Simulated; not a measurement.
# Y8Na8S16, r2SCAN: a self-consistent calculation at fixed positions

Program: an electronic-structure code (development build), plane waves with its own PAW datasets. The cell is strained, with displaced atoms. It was generated, and needn't be a real material.

## Input

Lengths are in Å, energies in eV and positions fractional. Keys for the starting density, mixing and convergence are left out.

```yaml
crystal:
  lattice:
    - [10.199199, 5.596011, -6.528471]
    - [-3.913962, 6.636631, 0.179931]
    - [1.946181, 1.273577, 6.521697]
  atoms:
    - { symbol: "Y", position: [0.994923, 0.263549, 0.475773] }
    - { symbol: "Y", position: [0.004325, 0.756048, 0.529277] }
    - { symbol: "Y", position: [0.246143, 0.993327, 0.759999] }
    - { symbol: "Y", position: [0.223077, 0.496298, 0.75684] }
    - { symbol: "Y", position: [0.50794, 0.233731, 0.052513] }
    - { symbol: "Y", position: [0.496874, 0.728457, 0.989744] }
    - { symbol: "Y", position: [0.75934, 0.000237, 0.249302] }
    - { symbol: "Y", position: [0.74425, 0.52111, 0.246146] }
    - { symbol: Na, position: [0.980006, 0.006755, 0.981435] }
    - { symbol: Na, position: [0.98668, 0.496699, 0.984226] }
    - { symbol: Na, position: [0.245425, 0.277999, 0.245752] }
    - { symbol: Na, position: [0.260987, 0.707463, 0.252213] }
    - { symbol: Na, position: [0.502494, 0.989836, 0.466427] }
    - { symbol: Na, position: [0.49673, 0.468104, 0.484416] }
    - { symbol: Na, position: [0.742419, 0.255993, 0.747554] }
    - { symbol: Na, position: [0.745192, 0.748805, 0.718094] }
    - { symbol: S, position: [0.130494, 0.231829, 0.864388] }
    - { symbol: S, position: [0.112173, 0.768568, 0.818926] }
    - { symbol: S, position: [0.378801, 0.036813, 0.120591] }
    - { symbol: S, position: [0.378778, 0.505049, 0.100035] }
    - { symbol: S, position: [0.626343, 0.270101, 0.359142] }
    - { symbol: S, position: [0.638756, 0.739833, 0.346715] }
    - { symbol: S, position: [0.876689, 0.014788, 0.607493] }
    - { symbol: S, position: [0.876184, 0.487169, 0.600923] }
    - { symbol: S, position: [0.117664, 0.996004, 0.368738] }
    - { symbol: S, position: [0.117854, 0.510257, 0.390404] }
    - { symbol: S, position: [0.358324, 0.222321, 0.607946] }
    - { symbol: S, position: [0.372941, 0.774354, 0.633234] }
    - { symbol: S, position: [0.602897, 0.989378, 0.892073] }
    - { symbol: S, position: [0.618408, 0.512795, 0.89287] }
    - { symbol: S, position: [0.874714, 0.242557, 0.156619] }
    - { symbol: S, position: [0.864051, 0.718098, 0.105507] }
kpoints:
  mp_grid: { grid: [2, 3, 3], shift: [0.0, 0.5, 0.5] }
magnetization:
  spin_polarized: false
scf:
  occupations: { method: fermi_dirac }
  lower_state_search: "off"
hamiltonian:
  pseudopotentials: { kind: paw }
  xc: r2scan
basis:
  ecutwfc: 500
```

## Result

- Free energy: -57342.0660 eV per cell, -1791.9396 eV per atom (its zero depends on the PAW datasets)
- Energy extrapolated to zero smearing: -57342.0660 eV per cell
- Valence electrons: 256
- k-points at the start of the run: 10
- Spin: not polarised

Electrons near each atom are the smooth valence density's integral over a sphere (radii in Å: Y 1.40, Na 1.40, S 1.32). The spheres may overlap, only waves up to 11 Å⁻¹ are summed, and the values aren't ionic charges.

| Atom | Electrons |
|---|---|
| Y 1 | 8.94 |
| Y 2 | 9.06 |
| Y 3 | 8.92 |
| Y 4 | 8.83 |
| Y 5 | 9.07 |
| Y 6 | 8.97 |
| Y 7 | 8.83 |
| Y 8 | 9.06 |
| Na 9 | 8.31 |
| Na 10 | 8.30 |
| Na 11 | 8.34 |
| Na 12 | 8.30 |
| Na 13 | 8.32 |
| Na 14 | 8.29 |
| Na 15 | 8.26 |
| Na 16 | 8.30 |
| S 17 | 5.49 |
| S 18 | 5.69 |
| S 19 | 5.52 |
| S 20 | 5.52 |
| S 21 | 5.55 |
| S 22 | 5.54 |
| S 23 | 5.47 |
| S 24 | 5.48 |
| S 25 | 5.37 |
| S 26 | 5.50 |
| S 27 | 5.36 |
| S 28 | 5.39 |
| S 29 | 5.45 |
| S 30 | 5.47 |
| S 31 | 5.55 |
| S 32 | 5.45 |

Long-wave Fourier components of the smooth valence density, as the integral over the cell of the density times exp(-iG·r), in electrons:

| h k l | d, Å | Re | Im |
|---|---|---|---|
| 1 0 0 | 13.142 | 1.36 | 2.36 |
| 0 1 0 | 7.697 | -3.47 | -1.28 |
| 0 0 1 | 6.821 | -1.63 | -4.00 |
| 1 -1 0 | 6.738 | 0.72 | 0.06 |
| 2 0 0 | 6.571 | 1.38 | -0.17 |
| 1 1 0 | 6.549 | -2.56 | -0.20 |
| 1 0 -1 | 6.518 | -16.1 | -8.07 |
| 1 0 1 | 5.677 | -0.25 | 9.40 |
| 0 1 1 | 5.187 | -7.81 | 4.63 |
| 2 0 -1 | 5.187 | -3.01 | 2.87 |
| 1 -1 -1 | 5.092 | -0.96 | 5.00 |
| 2 -1 0 | 5.080 | 2.63 | 5.94 |
| 0 1 -1 | 5.027 | 6.71 | -4.23 |
| 2 1 0 | 4.919 | 4.72 | 2.18 |

This state isn't known to be the ground state.
